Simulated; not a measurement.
# Co2Br2O2, r2SCAN with spin-orbit coupling: a self-consistent calculation at fixed positions

Program: an electronic-structure code (development build), plane waves with its own PAW datasets. The cell is a known structure type with other elements put in, at an estimated volume. It was generated, and needn't be a real material.

## Input

Lengths are in Å, energies in eV and positions fractional. Keys for the starting density, mixing and convergence are left out.

```yaml
crystal:
  lattice:
    - [3.87697, 0.0, 0.0]
    - [0.0, 8.120097, 0.0]
    - [0.0, 0.0, 3.386707]
  atoms:
    - { symbol: Co, position: [0.25, 0.11568, 0.75], spin: 3, spin_axis: [0.0, 0.0, 1.0] }
    - { symbol: Co, position: [0.75, 0.88432, 0.25], spin: -3, spin_axis: [0.0, 0.0, 1.0] }
    - { symbol: Br, position: [0.25, 0.33003, 0.25] }
    - { symbol: Br, position: [0.75, 0.66997, 0.75] }
    - { symbol: O, position: [0.25, 0.95168, 0.25] }
    - { symbol: O, position: [0.75, 0.04832, 0.75] }
kpoints:
  mp_grid: { grid: [5, 3, 5], shift: [0.0, 0.0, 0.5] }
magnetization:
  noncollinear: true
  spin_orbit: true
scf:
  occupations: { method: gaussian, width: 0.0502 }
hamiltonian:
  pseudopotentials: { kind: paw_fr }
  xc: r2scan
basis:
  ecutwfc: 500
```

## Result

- Free energy: -16975.4168 eV per cell, -2829.2361 eV per atom (its zero depends on the PAW datasets)
- Energy extrapolated to zero smearing: -16975.4144 eV per cell
- Valence electrons: 60
- k-points at the start of the run: 30
- Spin: spinor wavefunctions
- Total spin moment of the cell: about (0.0, 0.0, 0.0) μB

Electrons near each atom are the smooth valence density's integral over a sphere (radii in Å: Co 1.39, Br 1.40, O 0.95). The spheres may overlap, only waves up to 11 Å⁻¹ are summed, and the values aren't ionic charges. The spin moments are the program's own, under a smooth weight round each atom that overlaps its neighbours', so an atom can show some of a neighbour's spin and they needn't add up to the total.

| Atom | Electrons | Spin moment (x, y, z), μB |
|---|---|---|
| Co 1 | 16.44 | 0.00, 0.00, 2.71 |
| Co 2 | 16.44 | 0.00, 0.00, -2.71 |
| Br 3 | 6.14 | 0.00, 0.00, 0.19 |
| Br 4 | 6.14 | 0.00, 0.00, -0.19 |
| O 5 | 5.64 | 0.00, 0.00, -0.30 |
| O 6 | 5.64 | 0.00, 0.00, 0.30 |

Long-wave Fourier components of the smooth valence density, as its integral over the cell times exp(-iG·r), in electrons:

| h k l | d, Å | Re | Im |
|---|---|---|---|
| 0 1 0 | 8.120 | 29.1 | 0.00 |
| 0 2 0 | 4.060 | 6.98 | 0.00 |
| 1 1 0 | 3.499 | -21.0 | 0.00 |
| 1 -1 0 | 3.499 | 21.0 | 0.00 |
| 0 1 1 | 3.126 | 14.0 | 0.00 |
| 0 1 -1 | 3.126 | -14.0 | 0.00 |
| 1 2 0 | 2.804 | -14.7 | 0.00 |
| 1 -2 0 | 2.804 | 14.7 | 0.00 |
| 0 3 0 | 2.707 | -3.78 | 0.00 |
| 0 2 1 | 2.601 | 30.7 | 0.00 |
| 0 2 -1 | 2.601 | -30.7 | 0.00 |
| 1 0 1 | 2.551 | 10.8 | 0.00 |
| 1 0 -1 | 2.551 | -10.8 | 0.00 |
| 1 1 1 | 2.433 | 10.8 | 0.00 |

This state isn't known to be the ground state.
